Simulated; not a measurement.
# Cl6BiCs2Na, r2SCAN: a self-consistent calculation at fixed positions

Program: an electronic-structure code (development build), plane waves with its own PAW datasets. The cell is a crystal's, with a point defect. It was generated, and needn't be a real material. It carries a charge of +1 e.

## Input

Lengths are in Å, energies in eV and positions fractional. Keys for the starting density, mixing and convergence are left out.

```yaml
crystal:
  lattice:
    - [0.007102, 5.451767, 5.476935]
    - [5.472126, -0.013982, 5.498019]
    - [5.459476, 5.460201, -0.001332]
  atoms:
    - { symbol: Cl, position: [0.014851, 0.995007, 0.982923] }
    - { symbol: Bi, position: [0.503694, 0.50708, 0.481979] }
    - { symbol: Cs, position: [0.25258, 0.239369, 0.258181] }
    - { symbol: Cs, position: [0.723508, 0.75637, 0.746303] }
    - { symbol: Cl, position: [0.772335, 0.230411, 0.233067] }
    - { symbol: Na, position: [0.277885, 0.731101, 0.241661] }
    - { symbol: Cl, position: [0.248104, 0.725704, 0.744249] }
    - { symbol: Cl, position: [0.755602, 0.242396, 0.755868] }
    - { symbol: Cl, position: [0.267502, 0.246217, 0.748148] }
    - { symbol: Cl, position: [0.756568, 0.751502, 0.270942] }
kpoints:
  mp_grid: { grid: [3, 3, 3], shift: [0.5, 0.0, 0.0] }
magnetization:
  spin_polarized: false
scf:
  occupations: { method: fermi_dirac }
  lower_state_search: "off"
hamiltonian:
  pseudopotentials: { kind: paw }
  xc: r2scan
total_charge: 1
basis:
  ecutwfc: 500
```

## Result

- Free energy: -31788.1201 eV per cell, -3178.8120 eV per atom (its zero depends on the PAW datasets)
- Energy extrapolated to zero smearing: -31788.0803 eV per cell
- Valence electrons: 83
- k-points at the start of the run: 14
- Spin: not polarised

Electrons near each atom are the smooth valence density's integral over a sphere (radii in Å: Cl 1.28, Bi 1.40, Cs 1.40, Na 1.40). The spheres may overlap, only waves up to 11 Å⁻¹ are summed, and the values aren't ionic charges.

| Atom | Electrons |
|---|---|
| Cl 1 | 6.06 |
| Bi 2 | 12.60 |
| Cs 3 | 6.65 |
| Cs 4 | 6.65 |
| Cl 5 | 6.10 |
| Na 6 | 8.24 |
| Cl 7 | 6.14 |
| Cl 8 | 6.07 |
| Cl 9 | 6.13 |
| Cl 10 | 6.13 |

Long-wave Fourier components of the smooth valence density, as the integral over the cell of the density times exp(-iG·r), in electrons:

| h k l | d, Å | Re | Im |
|---|---|---|---|
| 0 1 0 | 6.336 | -6.37 | 2.47 |
| 0 0 1 | 6.316 | -6.72 | -2.49 |
| 1 1 1 | 6.314 | -5.36 | -2.25 |
| 1 0 0 | 6.303 | -8.36 | -2.08 |
| 1 1 0 | 5.488 | 18.6 | -0.98 |
| 1 0 1 | 5.463 | 15.0 | 0.24 |
| 0 1 1 | 5.462 | 18.7 | 0.01 |
| 0 1 -1 | 3.880 | 11.2 | -2.49 |
| 1 2 1 | 3.878 | 16.8 | 0.63 |
| 1 -1 0 | 3.865 | 11.7 | 3.68 |
| 1 0 -1 | 3.865 | 16.2 | -1.67 |
| 2 1 1 | 3.864 | 11.3 | 5.48 |
| 1 1 2 | 3.861 | 11.1 | -1.06 |
| 1 2 0 | 3.314 | -5.67 | 3.72 |

This state isn't known to be the ground state.
